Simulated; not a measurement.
# Os2La6, a composed functional: a self-consistent calculation at fixed positions

Program: an electronic-structure code (development build), plane waves with its own PAW datasets. The cell is a known structure type with other elements put in, at an estimated volume. It was generated, and needn't be a real material.

## Input

Lengths are in Å, energies in eV and positions fractional. Keys for the starting density, mixing and convergence are left out.

```yaml
crystal:
  lattice:
    - [6.309019, 0.0, 0.0]
    - [0.0, 6.309019, 0.0]
    - [0.0, 0.0, 6.309019]
  atoms:
    - { symbol: Os, position: [0.0, 0.0, 0.0] }
    - { symbol: Os, position: [0.5, 0.5, 0.5] }
    - { symbol: La, position: [0.25, 0.0, 0.5] }
    - { symbol: La, position: [0.5, 0.75, 0.0] }
    - { symbol: La, position: [0.75, 0.0, 0.5] }
    - { symbol: La, position: [0.5, 0.25, 0.0] }
    - { symbol: La, position: [0.0, 0.5, 0.75] }
    - { symbol: La, position: [0.0, 0.5, 0.25] }
kpoints:
  mp_grid: { grid: [2, 2, 2], shift: [0, 0, 0] }
magnetization:
  spin_polarized: false
scf:
  occupations: { method: methfessel_paxton, width: 0.0132 }
hamiltonian:
  pseudopotentials: { kind: paw }
  xc:
    exchange: pbe
    correlation: pbe
    exx: { coeff: 0.206, omega: 0.166 }
basis:
  ecutwfc: 420
```

## Result

The hybrid ran on the mesh above. Its free energy and density were then corrected to a 3×3×3 mesh, by adding the change that a PBE run showed between the two meshes.

- Free energy: -60290.0021 eV per cell, -7536.2503 eV per atom (its zero depends on the PAW datasets)
- Valence electrons: 98
- k-points at the start of the run: 4
- Spin: not polarised

Electrons near each atom are the smooth valence density's integral over a sphere (radii in Å: Os 1.40, La 1.40). The spheres may overlap, only waves up to 11 Å⁻¹ are summed, and the values aren't ionic charges.

| Atom | Electrons |
|---|---|
| Os 1 | 14.42 |
| Os 2 | 14.42 |
| La 3 | 8.25 |
| La 4 | 8.25 |
| La 5 | 8.25 |
| La 6 | 8.25 |
| La 7 | 8.25 |
| La 8 | 8.25 |

Long-wave Fourier components of the smooth valence density, as its integral over the cell times exp(-iG·r), in electrons:

| h k l | d, Å | Re | Im |
|---|---|---|---|
| 0 1 1 | 4.461 | 11.5 | 0.00 |
| 0 1 -1 | 4.461 | 11.5 | 0.00 |
| 1 0 1 | 4.461 | 11.5 | 0.00 |
| 1 0 -1 | 4.461 | 11.5 | 0.00 |
| 1 1 0 | 4.461 | 11.5 | 0.00 |
| 1 -1 0 | 4.461 | 11.5 | 0.00 |
| 0 0 2 | 3.155 | 27.7 | 0.00 |
| 0 2 0 | 3.155 | 27.7 | 0.00 |
| 2 0 0 | 3.155 | 27.7 | 0.00 |
| 0 1 2 | 2.821 | 14.1 | 0.00 |
| 0 1 -2 | 2.821 | 14.1 | 0.00 |
| 0 2 1 | 2.821 | -14.1 | 0.00 |
| 0 2 -1 | 2.821 | -14.1 | 0.00 |
| 1 0 2 | 2.821 | -14.1 | 0.00 |

This state isn't known to be the ground state.
